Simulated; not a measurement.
# Ag2Te4Ga2, PBE: a self-consistent calculation at fixed positions

Program: an electronic-structure code (development build), plane waves with its own PAW datasets. The cell is strained, with displaced atoms. It was generated, and needn't be a real material.

## Input

Lengths are in Å, energies in eV and positions fractional. Keys for the starting density, mixing and convergence are left out.

```yaml
crystal:
  lattice:
    - [-0.000246, 6.289665, 0.000447]
    - [6.289695, -0.000246, -6.9e-05]
    - [3.14479, 3.144285, -5.97132]
  atoms:
    - { symbol: Ag, position: [0.97752, 0.964379, 0.028978] }
    - { symbol: Ag, position: [0.755073, 0.242684, 0.526506] }
    - { symbol: Te, position: [0.410237, 0.409138, 0.721959] }
    - { symbol: Te, position: [0.643802, 0.14272, 0.274005] }
    - { symbol: Te, position: [0.889371, 0.847803, 0.757448] }
    - { symbol: Te, position: [0.144216, 0.619788, 0.268537] }
    - { symbol: Ga, position: [0.511053, 0.562545, 0.956597] }
    - { symbol: Ga, position: [0.217145, 0.78014, 0.524872] }
kpoints:
  mp_grid: { grid: [3, 3, 3], shift: [0.0, 0.0, 0.0] }
magnetization:
  spin_polarized: false
scf:
  occupations: { method: gaussian, width: 0.2285 }
  lower_state_search: "off"
hamiltonian:
  pseudopotentials: { kind: paw }
  xc: pbe
basis:
  ecutwfc: 420
```

## Result

- Free energy: -50667.0804 eV per cell, -6333.3851 eV per atom (its zero depends on the PAW datasets)
- Energy extrapolated to zero smearing: -50667.0762 eV per cell
- Valence electrons: 128
- k-points at the start of the run: 14
- Spin: not polarised

Electrons near each atom are the smooth valence density's integral over a sphere (radii in Å: Ag 1.40, Te 1.40, Ga 1.40). The spheres may overlap, only waves up to 11 Å⁻¹ are summed, and the values aren't ionic charges.

| Atom | Electrons |
|---|---|
| Ag 1 | 18.08 |
| Ag 2 | 18.26 |
| Te 3 | 14.19 |
| Te 4 | 14.14 |
| Te 5 | 14.45 |
| Te 6 | 14.19 |
| Ga 7 | 12.04 |
| Ga 8 | 12.18 |

Long-wave Fourier components of the smooth valence density, as the integral over the cell of the density times exp(-iG·r), in electrons:

| h k l | d, Å | Re | Im |
|---|---|---|---|
| 0 0 1 | 5.971 | -5.72 | 4.56 |
| 1 0 0 | 5.565 | 6.91 | 10.1 |
| 0 1 1 | 5.565 | 0.71 | 8.18 |
| 0 1 0 | 5.565 | 3.70 | 4.90 |
| 1 0 1 | 5.565 | 2.91 | -7.54 |
| 1 -1 0 | 4.448 | 0.02 | -2.09 |
| 1 1 1 | 4.447 | -0.83 | 0.41 |
| 1 -1 -1 | 3.567 | 43.1 | -34.2 |
| 1 1 0 | 3.567 | 52.9 | 42.6 |
| 1 -1 1 | 3.567 | 50.9 | 42.4 |
| 1 1 2 | 3.567 | 36.8 | -47.4 |
| 1 0 -1 | 3.364 | 5.74 | 4.55 |
| 0 1 2 | 3.364 | 6.33 | -6.70 |
| 0 1 -1 | 3.364 | 7.41 | 18.3 |

This state isn't known to be the ground state.
